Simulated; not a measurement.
# As2Zn2, r2SCAN: a self-consistent calculation at fixed positions

Program: an electronic-structure code (development build), plane waves with its own PAW datasets. The cell is a crystal's, with a point defect. It was generated, and needn't be a real material.

## Input

Lengths are in Å, energies in eV and positions fractional. Keys for the starting density, mixing and convergence are left out.

```yaml
crystal:
  lattice:
    - [4.331936, -0.015759, -0.027966]
    - [-2.179616, 3.537962, 0.017268]
    - [-0.047103, 0.006389, 6.933688]
  atoms:
    - { symbol: As, position: [0.325133, 0.645256, 0.260566] }
    - { symbol: As, position: [0.67591, 0.318305, 0.753165] }
    - { symbol: Zn, position: [0.339677, 0.6532, 0.630016] }
    - { symbol: Zn, position: [0.666566, 0.345019, 0.365348] }
kpoints:
  mp_grid: { grid: [5, 5, 3], shift: [0.5, 0.5, 0.5] }
magnetization:
  spin_polarized: false
scf:
  occupations: { method: fermi_dirac, width: 0.0313 }
  lower_state_search: "off"
hamiltonian:
  pseudopotentials: { kind: paw }
  xc: r2scan
basis:
  ecutwfc: 500
```

## Result

- Free energy: -16379.6666 eV per cell, -4094.9166 eV per atom (its zero depends on the PAW datasets)
- Energy extrapolated to zero smearing: -16379.6592 eV per cell
- Valence electrons: 54
- k-points at the start of the run: 38
- Spin: not polarised

Electrons near each atom are the smooth valence density's integral over a sphere (radii in Å: As 1.40, Zn 1.40). The spheres may overlap, only waves up to 11 Å⁻¹ are summed, and the values aren't ionic charges.

| Atom | Electrons |
|---|---|
| As 1 | 13.98 |
| As 2 | 13.91 |
| Zn 3 | 11.23 |
| Zn 4 | 11.22 |

Long-wave Fourier components of the smooth valence density, as its integral over the cell times exp(-iG·r), in electrons:

| h k l | d, Å | Re | Im |
|---|---|---|---|
| 0 0 1 | 6.933 | -15.5 | -0.19 |
| 1 -1 0 | 3.704 | -19.5 | 1.61 |
| 1 0 0 | 3.680 | -19.8 | 0.21 |
| 0 1 0 | 3.530 | -21.7 | -1.34 |
| 0 0 2 | 3.467 | -23.4 | 1.84 |
| 1 -1 -1 | 3.284 | -0.89 | 0.65 |
| 1 0 -1 | 3.264 | 14.1 | 0.93 |
| 1 -1 1 | 3.251 | 11.0 | -2.84 |
| 1 0 1 | 3.237 | -1.31 | 0.78 |
| 0 1 1 | 3.148 | 14.0 | 1.22 |
| 0 1 -1 | 3.143 | -0.10 | -2.90 |
| 1 -1 -2 | 2.547 | -3.10 | 0.40 |
| 1 0 -2 | 2.536 | 20.8 | -0.07 |
| 1 -1 2 | 2.516 | 22.7 | -1.67 |

This state isn't known to be the ground state.
